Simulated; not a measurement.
# Bi2Pd2Te, PBE: a self-consistent calculation at fixed positions

Program: an electronic-structure code (development build), plane waves with its own PAW datasets. The cell is a known structure type with other elements put in, at an estimated volume. It was generated, and needn't be a real material.

## Input

Lengths are in Å, energies in eV and positions fractional. Keys for the starting density, mixing and convergence are left out.

```yaml
crystal:
  lattice:
    - [3.954505, 0.0, 0.0]
    - [-1.977253, 3.424707, 0.0]
    - [-1.977253, 1.141569, 9.181798]
  atoms:
    - { symbol: Bi, position: [0.39806, 0.60194, 0.19418] }
    - { symbol: Bi, position: [0.60194, 0.39806, 0.80582] }
    - { symbol: Pd, position: [0.2116, 0.7884, 0.6348] }
    - { symbol: Pd, position: [0.7884, 0.2116, 0.3652] }
    - { symbol: Te, position: [0.0, 0.0, 0.0] }
kpoints:
  mp_grid: { grid: [5, 5, 2], shift: [0.5, 0.5, 0.5] }
magnetization:
  spin_polarized: false
scf:
  occupations: { method: methfessel_paxton, width: 0.0135 }
  lower_state_search: "off"
hamiltonian:
  pseudopotentials: { kind: paw }
  xc: pbe
basis:
  ecutwfc: 420
```

## Result

- Free energy: -45716.8940 eV per cell, -9143.3788 eV per atom (its zero depends on the PAW datasets)
- Energy extrapolated to zero smearing: -45716.8939 eV per cell
- Valence electrons: 82
- k-points at the start of the run: 15
- Spin: not polarised

Electrons near each atom are the smooth valence density's integral over a sphere (radii in Å: Bi 1.40, Pd 1.40, Te 1.40). The spheres may overlap, only waves up to 11 Å⁻¹ are summed, and the values aren't ionic charges.

| Atom | Electrons |
|---|---|
| Bi 1 | 12.95 |
| Bi 2 | 12.95 |
| Pd 3 | 17.15 |
| Pd 4 | 17.15 |
| Te 5 | 14.34 |

Long-wave Fourier components of the smooth valence density, as its integral over the cell times exp(-iG·r), in electrons:

| h k l | d, Å | Re | Im |
|---|---|---|---|
| 0 0 1 | 9.182 | 1.70 | 0.00 |
| 0 0 2 | 4.591 | -8.23 | 0.00 |
| 0 1 0 | 3.398 | 2.18 | 0.00 |
| 1 0 0 | 3.398 | 2.18 | 0.00 |
| 1 -1 -1 | 3.398 | 2.18 | 0.00 |
| 0 1 1 | 3.324 | -7.11 | 0.00 |
| 1 0 -1 | 3.324 | -7.11 | 0.00 |
| 1 -1 0 | 3.324 | -7.10 | 0.00 |
| 0 1 -1 | 3.066 | 9.68 | 0.00 |
| 1 0 1 | 3.066 | 9.68 | 0.00 |
| 1 -1 -2 | 3.066 | 9.69 | 0.00 |
| 0 0 3 | 3.061 | 15.3 | 0.00 |
| 1 0 -2 | 2.909 | 45.5 | 0.00 |
| 1 -1 1 | 2.909 | 45.5 | 0.00 |

This state isn't known to be the ground state.
